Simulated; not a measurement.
# Ga3Ag3Tb2Bi4Cl2O8, r2SCAN: a self-consistent calculation at fixed positions

Program: an electronic-structure code (development build), plane waves with its own PAW datasets. The cell is a stack of two films. It was generated, and needn't be a real material.

## Input

Lengths are in Å, energies in eV and positions fractional. Keys for the starting density, mixing and convergence are left out.

```yaml
crystal:
  lattice:
    - [3.426858, -0.010574, -0.003698]
    - [-0.010574, 3.445069, 0.006181]
    - [-0.031586, 0.052794, 29.313735]
  atoms:
    - { symbol: Ga, position: [0.14849, 0.493503, 0.019512] }
    - { symbol: Ga, position: [0.151573, 0.509773, 0.107777] }
    - { symbol: Ga, position: [0.161881, 0.510448, 0.192233] }
    - { symbol: Ag, position: [0.671637, 0.95997, 0.061186] }
    - { symbol: Ag, position: [0.631534, 0.967068, 0.154024] }
    - { symbol: Ag, position: [0.666356, 0.033709, 0.233983] }
    - { symbol: Tb, position: [0.21214, 0.488094, 0.297356], spin: 6.0 }
    - { symbol: Tb, position: [0.226793, 0.482993, 0.649816], spin: 6.0 }
    - { symbol: Bi, position: [0.726324, 0.981743, 0.547238] }
    - { symbol: Bi, position: [0.673451, 0.978068, 0.909014] }
    - { symbol: Bi, position: [0.680837, 0.973354, 0.400093] }
    - { symbol: Bi, position: [0.718744, 0.958407, 0.753167] }
    - { symbol: Cl, position: [0.210572, 0.462489, 0.472342] }
    - { symbol: Cl, position: [0.19156, 0.481791, 0.829006] }
    - { symbol: O, position: [0.680996, 0.437555, 0.597305] }
    - { symbol: O, position: [0.726334, 0.463372, 0.952661] }
    - { symbol: O, position: [0.229579, 0.944664, 0.593375] }
    - { symbol: O, position: [0.183269, 0.934388, 0.952083] }
    - { symbol: O, position: [0.70618, 0.454168, 0.352705] }
    - { symbol: O, position: [0.711661, 0.469207, 0.709438] }
    - { symbol: O, position: [0.189286, 0.92334, 0.356505] }
    - { symbol: O, position: [0.207753, 0.926751, 0.704048] }
kpoints:
  mp_grid: { grid: [5, 5, 1], shift: [0.5, 0.5, 0.0] }
magnetization:
  spin_polarized: true
scf:
  occupations: { method: fermi_dirac, width: 0.096 }
hamiltonian:
  pseudopotentials: { kind: paw }
  xc: r2scan
basis:
  ecutwfc: 500
```

## Result

- Free energy: -110455.9963 eV per cell, -5020.7271 eV per atom (its zero depends on the PAW datasets)
- Energy extrapolated to zero smearing: -110455.9004 eV per cell
- Valence electrons: 256
- k-points at the start of the run: 13
- Spin: collinear

Electrons near each atom are the smooth valence density's integral over a sphere (radii in Å: Ga 1.40, Ag 1.40, Tb 1.40, Bi 1.40, Cl 1.28, O 0.95). The spheres may overlap, only waves up to 11 Å⁻¹ are summed, and the values aren't ionic charges. The spin moments are the program's own, from other spheres that don't overlap.

| Atom | Electrons | Spin moment, μB |
|---|---|---|
| Ga 1 | 11.78 | 0.00 |
| Ga 2 | 12.21 | 0.01 |
| Ga 3 | 12.31 | 0.01 |
| Ag 4 | 18.25 | 0.00 |
| Ag 5 | 18.48 | 0.01 |
| Ag 6 | 18.47 | 0.01 |
| Tb 7 | 16.79 | 5.92 |
| Tb 8 | 16.83 | 5.96 |
| Bi 9 | 12.81 | 0.00 |
| Bi 10 | 12.95 | 0.00 |
| Bi 11 | 12.91 | 0.00 |
| Bi 12 | 12.85 | 0.00 |
| Cl 13 | 6.24 | 0.00 |
| Cl 14 | 6.22 | 0.00 |
| O 15 | 5.77 | 0.01 |
| O 16 | 5.64 | 0.23 |
| O 17 | 5.78 | 0.01 |
| O 18 | 5.66 | 0.24 |
| O 19 | 5.76 | 0.00 |
| O 20 | 5.79 | 0.02 |
| O 21 | 5.79 | 0.00 |
| O 22 | 5.77 | 0.02 |

Long-wave Fourier components of the smooth valence density, as its integral over the cell times exp(-iG·r), in electrons:

| h k l | d, Å | Re | Im |
|---|---|---|---|
| 0 0 1 | 29.314 | 15.1 | -30.3 |
| 0 0 2 | 14.657 | -15.3 | -36.8 |
| 0 0 3 | 9.771 | 19.9 | 5.07 |
| 0 0 4 | 7.328 | -10.6 | 6.54 |
| 0 0 5 | 5.863 | 0.96 | 12.4 |
| 0 0 6 | 4.886 | -15.9 | -14.7 |
| 0 0 7 | 4.188 | -10.6 | -7.88 |
| 0 0 8 | 3.664 | -11.1 | -9.32 |
| 0 1 0 | 3.445 | 12.0 | 9.21 |
| 1 0 0 | 3.427 | -9.44 | 11.1 |
| 0 1 1 | 3.423 | 4.81 | 1.79 |
| 0 1 -1 | 3.420 | 6.55 | 9.20 |
| 1 0 -1 | 3.405 | -1.24 | 2.35 |
| 1 0 1 | 3.403 | 1.94 | 12.1 |

This state isn't known to be the ground state. An open f shell has many self-consistent states, and a run often ends in a higher one.
